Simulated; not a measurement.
# Ga2Sn, PBE: a self-consistent calculation at fixed positions

Program: an electronic-structure code (development build), plane waves with its own PAW datasets. The cell is a known structure type with other elements put in, then strained and with its atoms displaced. It was generated, and needn't be a real material.

## Input

Lengths are in Å, energies in eV and positions fractional. Keys for the starting density, mixing and convergence are left out.

```yaml
crystal:
  lattice:
    - [2.942386, 0.001889, -0.010959]
    - [0.001889, 2.996354, -0.029276]
    - [-0.022611, -0.060404, 6.082082]
  atoms:
    - { symbol: Ga, position: [0.496364, 0.515375, 0.292395] }
    - { symbol: Ga, position: [0.518, 0.49913, 0.696709] }
    - { symbol: Sn, position: [0.997408, 0.972259, 0.992837] }
kpoints:
  mp_grid: { grid: [6, 6, 3], shift: [0.5, 0.0, 0.5] }
magnetization:
  spin_polarized: false
scf:
  occupations: { method: fermi_dirac }
  lower_state_search: "off"
hamiltonian:
  pseudopotentials: { kind: paw }
  xc: pbe
basis:
  ecutwfc: 420
```

## Result

- Free energy: -13588.5261 eV per cell, -4529.5087 eV per atom (its zero depends on the PAW datasets)
- Energy extrapolated to zero smearing: -13588.5076 eV per cell
- Valence electrons: 40
- k-points at the start of the run: 54
- Spin: not polarised

Electrons near each atom are the smooth valence density's integral over a sphere (radii in Å: Ga 1.40, Sn 1.40). The spheres may overlap, only waves up to 11 Å⁻¹ are summed, and the values aren't ionic charges.

| Atom | Electrons |
|---|---|
| Ga 1 | 12.16 |
| Ga 2 | 12.18 |
| Sn 3 | 12.58 |

Long-wave Fourier components of the smooth valence density, as its integral over the cell times exp(-iG·r), in electrons:

| h k l | d, Å | Re | Im |
|---|---|---|---|
| 0 0 1 | 6.081 | 5.03 | 0.30 |
| 0 0 2 | 3.041 | -6.82 | -0.29 |
| 0 1 0 | 2.996 | -10.1 | 2.24 |
| 1 0 0 | 2.942 | -9.91 | 0.94 |
| 0 1 -1 | 2.709 | 11.5 | 0.62 |
| 0 1 1 | 2.667 | 12.9 | 1.52 |
| 1 0 -1 | 2.656 | 13.3 | -0.69 |
| 1 0 1 | 2.641 | 11.1 | 0.40 |
| 0 1 -2 | 2.155 | 18.1 | -0.94 |
| 1 0 -2 | 2.122 | 16.9 | -1.70 |
| 0 1 2 | 2.113 | 16.9 | 1.72 |
| 1 0 2 | 2.107 | 17.9 | 0.88 |
| 1 1 0 | 2.100 | 19.8 | -0.25 |
| 1 -1 0 | 2.098 | 19.8 | -0.87 |

This state isn't known to be the ground state.
